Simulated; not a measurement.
# Cl6Tl2Sn, r2SCAN: a self-consistent calculation at fixed positions

Program: an electronic-structure code (development build), plane waves with its own PAW datasets. The cell is a crystal's, with a point defect. It was generated, and needn't be a real material.

## Input

Lengths are in Å, energies in eV and positions fractional. Keys for the starting density, mixing and convergence are left out.

```yaml
crystal:
  lattice:
    - [-0.073405, 4.848708, 5.122687]
    - [4.901192, 0.038564, 5.010718]
    - [5.023418, 4.858965, -0.083662]
  atoms:
    - { symbol: Cl, position: [0.004358, 0.006242, 0.981437] }
    - { symbol: Tl, position: [0.251137, 0.28174, 0.208128] }
    - { symbol: Tl, position: [0.73867, 0.728891, 0.79682] }
    - { symbol: Cl, position: [0.727134, 0.232202, 0.236791] }
    - { symbol: Cl, position: [0.237015, 0.785054, 0.2205] }
    - { symbol: Cl, position: [0.237869, 0.768565, 0.767244] }
    - { symbol: Cl, position: [0.796716, 0.218377, 0.745892] }
    - { symbol: Sn, position: [0.210381, 0.247255, 0.776663] }
    - { symbol: Cl, position: [0.777044, 0.745791, 0.249897] }
kpoints:
  mp_grid: { grid: [3, 3, 3], shift: [0.0, 0.5, 0.5] }
magnetization:
  spin_polarized: false
scf:
  occupations: { method: fermi_dirac }
  lower_state_search: "off"
hamiltonian:
  pseudopotentials: { kind: paw }
  xc: r2scan
basis:
  ecutwfc: 500
```

## Result

- Free energy: -35457.5809 eV per cell, -3939.7312 eV per atom (its zero depends on the PAW datasets)
- Energy extrapolated to zero smearing: -35457.5054 eV per cell
- Valence electrons: 82
- k-points at the start of the run: 14
- Spin: not polarised

Electrons near each atom are the smooth valence density's integral over a sphere (radii in Å: Cl 1.28, Tl 1.40, Sn 1.40). The spheres may overlap, only waves up to 11 Å⁻¹ are summed, and the values aren't ionic charges.

| Atom | Electrons |
|---|---|
| Cl 1 | 6.49 |
| Tl 2 | 11.10 |
| Tl 3 | 11.10 |
| Cl 4 | 6.15 |
| Cl 5 | 6.15 |
| Cl 6 | 6.21 |
| Cl 7 | 6.19 |
| Sn 8 | 12.14 |
| Cl 9 | 6.21 |

Long-wave Fourier components of the smooth valence density, as its integral over the cell times exp(-iG·r), in electrons:

| h k l | d, Å | Re | Im |
|---|---|---|---|
| 0 0 1 | 5.827 | 15.3 | 6.02 |
| 1 0 0 | 5.809 | 10.4 | -5.78 |
| 1 1 1 | 5.704 | 9.41 | -5.11 |
| 0 1 0 | 5.644 | 5.79 | -5.68 |
| 1 1 0 | 5.106 | -8.85 | -2.57 |
| 0 1 1 | 4.996 | 1.83 | 1.01 |
| 1 0 1 | 4.834 | 2.73 | 1.13 |
| 1 0 -1 | 3.642 | 6.38 | -5.84 |
| 2 1 1 | 3.521 | 7.18 | 1.16 |
| 1 2 1 | 3.504 | 6.81 | -2.27 |
| 0 1 -1 | 3.500 | 5.54 | -1.69 |
| 1 1 2 | 3.492 | 16.0 | -2.48 |
| 1 -1 0 | 3.457 | 16.6 | 2.07 |
| 2 1 0 | 3.092 | 1.56 | 2.85 |

This state isn't known to be the ground state.
